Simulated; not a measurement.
# Cu12Rb12O12, a composed functional: a self-consistent calculation at fixed positions

Program: an electronic-structure code (development build), plane waves with its own PAW datasets. The cell is a slab in vacuum. It was generated, and needn't be a real material.

## Input

Lengths are in Å, energies in eV and positions fractional. Keys for the starting density, mixing and convergence are left out.

```yaml
crystal:
  lattice:
    - [7.32769, 0.0, 0.0]
    - [2.267465, 5.352555, 0.0]
    - [0.0, 0.0, 34.86969868]
  atoms:
    - { symbol: Cu, position: [0.253103, 0.118384, 0.30236235] }
    - { symbol: Cu, position: [0.252818, 0.609157, 0.49605014] }
    - { symbol: Cu, position: [0.275558, 0.093565, 0.68932403] }
    - { symbol: Cu, position: [0.99086, 0.245161, 0.24851123] }
    - { symbol: Cu, position: [0.996645, 0.719591, 0.44332616] }
    - { symbol: Cu, position: [0.98723, 0.261278, 0.63831696] }
    - { symbol: Cu, position: [0.698681, 0.361122, 0.30333227] }
    - { symbol: Cu, position: [0.738573, 0.853902, 0.49355606] }
    - { symbol: Cu, position: [0.750133, 0.337842, 0.69065279] }
    - { symbol: Cu, position: [0.006016, 0.253693, 0.3551485] }
    - { symbol: Cu, position: [0.021316, 0.710267, 0.54871728] }
    - { symbol: Cu, position: [0.018243, 0.204639, 0.7421848] }
    - { symbol: Rb, position: [0.720579, 0.888335, 0.36378987] }
    - { symbol: Rb, position: [0.715921, 0.393168, 0.55380582] }
    - { symbol: Rb, position: [0.700872, 0.849938, 0.75248178] }
    - { symbol: Rb, position: [0.32183, 0.575646, 0.35248122] }
    - { symbol: Rb, position: [0.282001, 0.100201, 0.55930204] }
    - { symbol: Rb, position: [0.304534, 0.556078, 0.75623535] }
    - { symbol: Rb, position: [0.308568, 0.573193, 0.24640529] }
    - { symbol: Rb, position: [0.310974, 0.091894, 0.43252468] }
    - { symbol: Rb, position: [0.317724, 0.576231, 0.62798] }
    - { symbol: Rb, position: [0.696023, 0.920621, 0.24376465] }
    - { symbol: Rb, position: [0.674186, 0.419275, 0.44203382] }
    - { symbol: Rb, position: [0.70805, 0.869221, 0.63467176] }
    - { symbol: O, position: [0.283065, 0.084798, 0.35787619] }
    - { symbol: O, position: [0.278806, 0.55359, 0.54608907] }
    - { symbol: O, position: [0.288941, 0.05972, 0.74269641] }
    - { symbol: O, position: [0.248498, 0.080797, 0.25259699] }
    - { symbol: O, position: [0.284548, 0.600985, 0.44416019] }
    - { symbol: O, position: [0.252655, 0.095443, 0.63930109] }
    - { symbol: O, position: [0.711159, 0.383293, 0.25836678] }
    - { symbol: O, position: [0.719607, 0.888594, 0.44102038] }
    - { symbol: O, position: [0.746536, 0.352287, 0.63709567] }
    - { symbol: O, position: [0.744965, 0.376116, 0.35628097] }
    - { symbol: O, position: [0.739777, 0.831282, 0.55222747] }
    - { symbol: O, position: [0.745962, 0.353703, 0.7408738] }
kpoints:
  mp_grid: { grid: [3, 4, 1], shift: [0.5, 0.5, 0.0] }
magnetization:
  spin_polarized: false
scf:
  occupations: { method: gaussian, width: 0.0171 }
  lower_state_search: "off"
hamiltonian:
  pseudopotentials: { kind: paw }
  xc: { exchange: r2scan, correlation: pbesol }
efield:
  axis: 3
  dipole_correction: true
basis:
  ecutwfc: 500
```

## Result

- Free energy: -125888.3957 eV per cell, -3496.8999 eV per atom (its zero depends on the PAW datasets)
- Energy extrapolated to zero smearing: -125888.3957 eV per cell
- Valence electrons: 408
- k-points at the start of the run: 6
- Spin: not polarised

Electrons near each atom are the smooth valence density's integral over a sphere (radii in Å: Cu 1.40, Rb 1.40, O 0.95). The spheres may overlap, only waves up to 11 Å⁻¹ are summed, and the values aren't ionic charges.

| Atom | Electrons |
|---|---|
| Cu 1 | 19.17 |
| Cu 2 | 19.35 |
| Cu 3 | 19.27 |
| Cu 4 | 19.11 |
| Cu 5 | 18.85 |
| Cu 6 | 19.91 |
| Cu 7 | 19.90 |
| Cu 8 | 18.77 |
| Cu 9 | 19.30 |
| Cu 10 | 19.21 |
| Cu 11 | 19.24 |
| Cu 12 | 19.14 |
| Rb 13 | 7.48 |
| Rb 14 | 7.49 |
| Rb 15 | 7.49 |
| Rb 16 | 7.49 |
| Rb 17 | 7.48 |
| Rb 18 | 7.46 |
| Rb 19 | 7.50 |
| Rb 20 | 7.51 |
| Rb 21 | 7.48 |
| Rb 22 | 7.48 |
| Rb 23 | 7.49 |
| Rb 24 | 7.47 |
| O 25 | 5.66 |
| O 26 | 5.78 |
| O 27 | 5.68 |
| O 28 | 5.76 |
| O 29 | 5.67 |
| O 30 | 5.76 |
| O 31 | 5.88 |
| O 32 | 5.68 |
| O 33 | 5.84 |
| O 34 | 5.73 |
| O 35 | 5.62 |
| O 36 | 5.72 |

Long-wave Fourier components of the smooth valence density, as its integral over the cell times exp(-iG·r), in electrons:

| h k l | d, Å | Re | Im |
|---|---|---|---|
| 0 0 1 | 34.870 | -219 | -5.45 |
| 0 0 2 | 17.435 | -59.4 | -0.22 |
| 0 0 3 | 11.623 | 65.2 | 3.38 |
| 0 0 4 | 8.717 | 69.9 | 4.65 |
| 0 0 5 | 6.974 | -66.9 | -9.32 |
| 1 0 0 | 6.747 | 59.2 | -1.91 |
| 1 0 1 | 6.624 | -32.2 | 4.98 |
| 1 0 -1 | 6.624 | -33.2 | -3.78 |
| 1 0 2 | 6.293 | -4.35 | -6.19 |
| 1 0 -2 | 6.293 | -5.26 | 6.55 |
| 1 0 3 | 5.835 | 6.69 | 3.75 |
| 1 0 -3 | 5.835 | 3.31 | 0.25 |
| 0 0 6 | 5.812 | -9.85 | 4.64 |
| 0 1 0 | 5.353 | -2.52 | -59.2 |

This state isn't known to be the ground state.
